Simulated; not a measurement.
# Si3Mg3La3, r2SCAN: a self-consistent calculation at fixed positions

Program: an electronic-structure code (development build), plane waves with its own PAW datasets. The cell is a known structure type with other elements put in, at an estimated volume, with no exact symmetry. It was generated, and needn't be a real material.

## Input

Lengths are in Å, energies in eV and positions fractional. Keys for the starting density, mixing and convergence are left out.

```yaml
crystal:
  lattice:
    - [3.65282627, 6.27785571, -0.01453304]
    - [-3.63960451, 6.27022296, 0.04344449]
    - [-0.03512588, 0.01011257, 4.406218]
  atoms:
    - { symbol: Si, position: [0.663106, 0.653517, 0.482506] }
    - { symbol: Si, position: [0.348855, 0.317662, 0.533227] }
    - { symbol: Mg, position: [0.758512, 0.246958, 0.491355] }
    - { symbol: Mg, position: [0.248891, 0.991448, 0.49437] }
    - { symbol: Mg, position: [0.001524, 0.749375, 0.497688] }
    - { symbol: Si, position: [0.997141, 0.003105, 0.995344] }
    - { symbol: La, position: [0.421535, 0.581612, 0.016961] }
    - { symbol: La, position: [0.578669, 0.995982, 0.003802] }
    - { symbol: La, position: [0.993605, 0.447557, 0.995501] }
kpoints:
  mp_grid: { grid: [3, 3, 4], shift: [0.5, 0.0, 0.0] }
magnetization:
  spin_polarized: false
scf:
  occupations: { method: fermi_dirac, width: 0.017 }
  lower_state_search: "off"
hamiltonian:
  pseudopotentials: { kind: paw }
  xc: r2scan
basis:
  ecutwfc: 500
```

## Result

- Free energy: -26494.4457 eV per cell, -2943.8273 eV per atom (its zero depends on the PAW datasets)
- Energy extrapolated to zero smearing: -26494.4423 eV per cell
- Valence electrons: 75
- k-points at the start of the run: 19
- Spin: not polarised

Electrons near each atom are the smooth valence density's integral over a sphere (radii in Å: Si 1.40, Mg 1.40, La 1.40). The spheres may overlap, only waves up to 11 Å⁻¹ are summed, and the values aren't ionic charges.

| Atom | Electrons |
|---|---|
| Si 1 | 3.43 |
| Si 2 | 3.36 |
| Mg 3 | 9.07 |
| Mg 4 | 9.05 |
| Mg 5 | 9.05 |
| Si 6 | 3.26 |
| La 7 | 8.32 |
| La 8 | 8.31 |
| La 9 | 8.29 |

Long-wave Fourier components of the smooth valence density, as its integral over the cell times exp(-iG·r), in electrons:

| h k l | d, Å | Re | Im |
|---|---|---|---|
| 1 0 0 | 6.310 | 2.68 | 0.44 |
| 0 1 0 | 6.299 | 2.19 | 1.79 |
| 1 1 0 | 6.274 | 2.87 | 0.15 |
| 0 0 1 | 4.406 | -7.37 | -1.24 |
| 1 -1 0 | 3.646 | -9.64 | -6.44 |
| 0 1 1 | 3.638 | -8.09 | 0.65 |
| 1 0 -1 | 3.632 | -8.97 | -0.30 |
| 2 1 0 | 3.631 | -8.05 | 5.87 |
| 1 2 0 | 3.625 | -6.83 | -6.29 |
| 1 1 1 | 3.613 | -9.84 | -0.33 |
| 1 1 -1 | 3.598 | -8.65 | 1.81 |
| 1 0 1 | 3.593 | -8.13 | 0.82 |
| 0 1 -1 | 3.583 | -9.17 | 0.71 |
| 2 0 0 | 3.155 | 2.05 | 0.99 |

This state isn't known to be the ground state.
